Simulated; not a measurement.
# Cs4P6, PBE: a self-consistent calculation at fixed positions

Program: an electronic-structure code (development build), plane waves with its own PAW datasets. The cell is strained, with displaced atoms. It was generated, and needn't be a real material.

## Input

Lengths are in Å, energies in eV and positions fractional. Keys for the starting density, mixing and convergence are left out.

```yaml
crystal:
  lattice:
    - [-4.934173, -0.011943, 4.646574]
    - [4.939322, 0.013793, 4.652014]
    - [0.021929, 7.428622, 4.650764]
  atoms:
    - { symbol: Cs, position: [0.753097, 0.257153, 0.476398] }
    - { symbol: Cs, position: [0.2735, 0.749161, 0.480255] }
    - { symbol: P, position: [0.119939, 0.138847, 0.161475] }
    - { symbol: P, position: [0.266093, 0.273995, 0.867533] }
    - { symbol: P, position: [0.863604, 0.861436, 0.856857] }
    - { symbol: P, position: [0.724452, 0.744724, 0.124371] }
    - { symbol: P, position: [0.872751, 0.870157, 0.288713] }
    - { symbol: P, position: [0.169032, 0.138275, 0.71633] }
    - { symbol: Cs, position: [0.714817, 0.300781, 0.980123] }
    - { symbol: Cs, position: [0.286802, 0.723836, 0.004163] }
kpoints:
  mp_grid: { grid: [3, 3, 3], shift: [0.0, 0.0, 0.0] }
magnetization:
  spin_polarized: false
scf:
  occupations: { method: gaussian, width: 0.2946 }
  lower_state_search: "off"
hamiltonian:
  pseudopotentials: { kind: paw }
  xc: pbe
total_charge: 1
basis:
  ecutwfc: 420
```

## Result

- Free energy: -27226.9654 eV per cell, -2722.6965 eV per atom (its zero depends on the PAW datasets)
- Energy extrapolated to zero smearing: -27226.8670 eV per cell
- Valence electrons: 65
- k-points at the start of the run: 14
- Spin: not polarised

Electrons near each atom are the smooth valence density's integral over a sphere (radii in Å: Cs 1.40, P 1.39). The spheres may overlap, only waves up to 11 Å⁻¹ are summed, and the values aren't ionic charges.

| Atom | Electrons |
|---|---|
| Cs 1 | 6.68 |
| Cs 2 | 6.67 |
| P 3 | 4.77 |
| P 4 | 4.67 |
| P 5 | 4.72 |
| P 6 | 4.70 |
| P 7 | 4.63 |
| P 8 | 4.57 |
| Cs 9 | 6.69 |
| Cs 10 | 6.70 |

Long-wave Fourier components of the smooth valence density, as its integral over the cell times exp(-iG·r), in electrons:

| h k l | d, Å | Re | Im |
|---|---|---|---|
| 0 0 1 | 7.428 | 9.04 | -1.35 |
| 0 1 1 | 6.172 | 5.75 | -0.17 |
| 1 0 0 | 6.165 | 5.31 | -0.29 |
| 0 1 0 | 6.154 | 6.14 | 0.17 |
| 1 0 1 | 6.149 | 5.61 | -0.62 |
| 1 -1 0 | 4.937 | -1.01 | 0.26 |
| 1 1 1 | 4.649 | -4.84 | -1.83 |
| 1 -1 -1 | 4.121 | 5.43 | -1.38 |
| 1 -1 1 | 4.102 | 8.23 | 0.21 |
| 0 1 2 | 4.005 | -5.76 | 0.88 |
| 1 0 -1 | 4.002 | -5.19 | 1.19 |
| 0 1 -1 | 3.990 | -6.40 | 1.09 |
| 1 0 2 | 3.990 | -8.78 | 1.18 |
| 1 1 2 | 3.942 | 10.6 | 2.28 |

This state isn't known to be the ground state.
